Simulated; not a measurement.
# Ho3As, PBE: a self-consistent calculation at fixed positions

Program: an electronic-structure code (development build), plane waves with its own PAW datasets. The cell is a known structure type with other elements put in, at an estimated volume. It was generated, and needn't be a real material.

## Input

Lengths are in Å, energies in eV and positions fractional. Keys for the starting density, mixing and convergence are left out.

```yaml
crystal:
  lattice:
    - [3.555897, 0.0, 0.0]
    - [-1.777949, 3.079499, 0.0]
    - [0.0, 0.0, 8.708111]
  atoms:
    - { symbol: Ho, position: [0.0, 0.0, 0.0] }
    - { symbol: Ho, position: [0.33333, 0.66667, 0.33333] }
    - { symbol: Ho, position: [0.66667, 0.33333, 0.66667] }
    - { symbol: As, position: [0.0, 0.0, 0.5] }
kpoints:
  mp_grid: { grid: [6, 6, 2], shift: [0.0, 0.0, 0.5] }
magnetization:
  spin_polarized: false
scf:
  occupations: { method: fermi_dirac }
  lower_state_search: "off"
hamiltonian:
  pseudopotentials: { kind: paw }
  xc: pbe
basis:
  ecutwfc: 420
```

## Result

- Free energy: -38807.2414 eV per cell, -9701.8103 eV per atom (its zero depends on the PAW datasets)
- Energy extrapolated to zero smearing: -38806.3283 eV per cell
- Valence electrons: 78
- k-points at the start of the run: 10
- Spin: not polarised

Electrons near each atom are the smooth valence density's integral over a sphere (radii in Å: Ho 1.40, As 1.40). The spheres may overlap, only waves up to 11 Å⁻¹ are summed, and the values aren't ionic charges.

| Atom | Electrons |
|---|---|
| Ho 1 | 18.99 |
| Ho 2 | 19.35 |
| Ho 3 | 19.35 |
| As 4 | 14.94 |

Long-wave Fourier components of the smooth valence density, as its integral over the cell times exp(-iG·r), in electrons:

| h k l | d, Å | Re | Im |
|---|---|---|---|
| 0 0 1 | 8.708 | -14.3 | 0.00 |
| 0 0 2 | 4.354 | 12.3 | 0.00 |
| 0 1 0 | 3.079 | 10.3 | 0.00 |
| 1 0 0 | 3.079 | 10.3 | 0.00 |
| 1 -1 0 | 3.079 | 10.3 | 0.00 |
| 0 1 1 | 2.903 | 29.9 | 0.00 |
| 0 1 -1 | 2.903 | -9.89 | 0.00 |
| 1 0 1 | 2.903 | -9.89 | 0.00 |
| 1 0 -1 | 2.903 | 29.9 | 0.00 |
| 1 -1 1 | 2.903 | 29.9 | 0.00 |
| 1 -1 -1 | 2.903 | -9.89 | 0.00 |
| 0 0 3 | 2.903 | 29.9 | 0.00 |
| 0 1 2 | 2.514 | 8.80 | 0.00 |
| 0 1 -2 | 2.514 | 44.5 | 0.00 |

This state isn't known to be the ground state.
